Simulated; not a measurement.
# YPd2Sn, a composed functional: a self-consistent calculation at fixed positions

Program: an electronic-structure code (development build), plane waves with its own PAW datasets. The cell is strained, with displaced atoms. It was generated, and needn't be a real material.

## Input

Lengths are in Å, energies in eV and positions fractional. Keys for the starting density, mixing and convergence are left out.

```yaml
crystal:
  lattice:
    - [-0.017567, 3.495952, 3.460092]
    - [3.459514, -0.005792, 3.448318]
    - [3.454218, 3.478882, -0.000497]
  atoms:
    - { symbol: "Y", position: [0.491533, 0.437202, 0.510318] }
    - { symbol: Pd, position: [0.292717, 0.216001, 0.270089] }
    - { symbol: Pd, position: [0.734672, 0.743775, 0.796654] }
    - { symbol: Sn, position: [0.094201, 0.015251, 0.98159] }
kpoints:
  mp_grid: { grid: [5, 5, 5], shift: [0.5, 0.0, 0.0] }
magnetization:
  spin_polarized: false
scf:
  occupations: { method: fermi_dirac, width: 0.0634 }
  lower_state_search: "off"
hamiltonian:
  pseudopotentials: { kind: paw }
  xc: { exchange: r2scan, correlation: pbe }
basis:
  ecutwfc: 500
```

## Result

- Free energy: -23870.3344 eV per cell, -5967.5836 eV per atom (its zero depends on the PAW datasets)
- Energy extrapolated to zero smearing: -23870.3214 eV per cell
- Valence electrons: 61
- k-points at the start of the run: 63
- Spin: not polarised

Electrons near each atom are the smooth valence density's integral over a sphere (radii in Å: Y 1.40, Pd 1.40, Sn 1.40). The spheres may overlap, only waves up to 11 Å⁻¹ are summed, and the values aren't ionic charges.

| Atom | Electrons |
|---|---|
| Y 1 | 8.94 |
| Pd 2 | 17.32 |
| Pd 3 | 17.34 |
| Sn 4 | 12.32 |

Long-wave Fourier components of the smooth valence density, as the integral over the cell of the density times exp(-iG·r), in electrons:

| h k l | d, Å | Re | Im |
|---|---|---|---|
| 1 0 0 | 4.025 | -3.65 | -5.55 |
| 0 1 0 | 4.006 | 6.08 | -3.32 |
| 0 0 1 | 3.998 | 5.39 | 1.11 |
| 1 1 1 | 3.998 | 2.41 | -8.08 |
| 1 0 1 | 3.490 | -10.5 | 3.29 |
| 0 1 1 | 3.466 | -10.6 | 4.33 |
| 1 1 0 | 3.454 | -13.3 | -4.21 |
| 1 -1 0 | 2.467 | 28.0 | -8.45 |
| 2 1 1 | 2.459 | 24.7 | -9.21 |
| 0 1 -1 | 2.451 | 28.3 | 6.73 |
| 1 1 2 | 2.451 | 27.7 | -8.83 |
| 1 0 -1 | 2.451 | 27.5 | -1.51 |
| 1 2 1 | 2.442 | 27.2 | -2.16 |
| 2 0 1 | 2.108 | 3.65 | -6.70 |

This state isn't known to be the ground state.
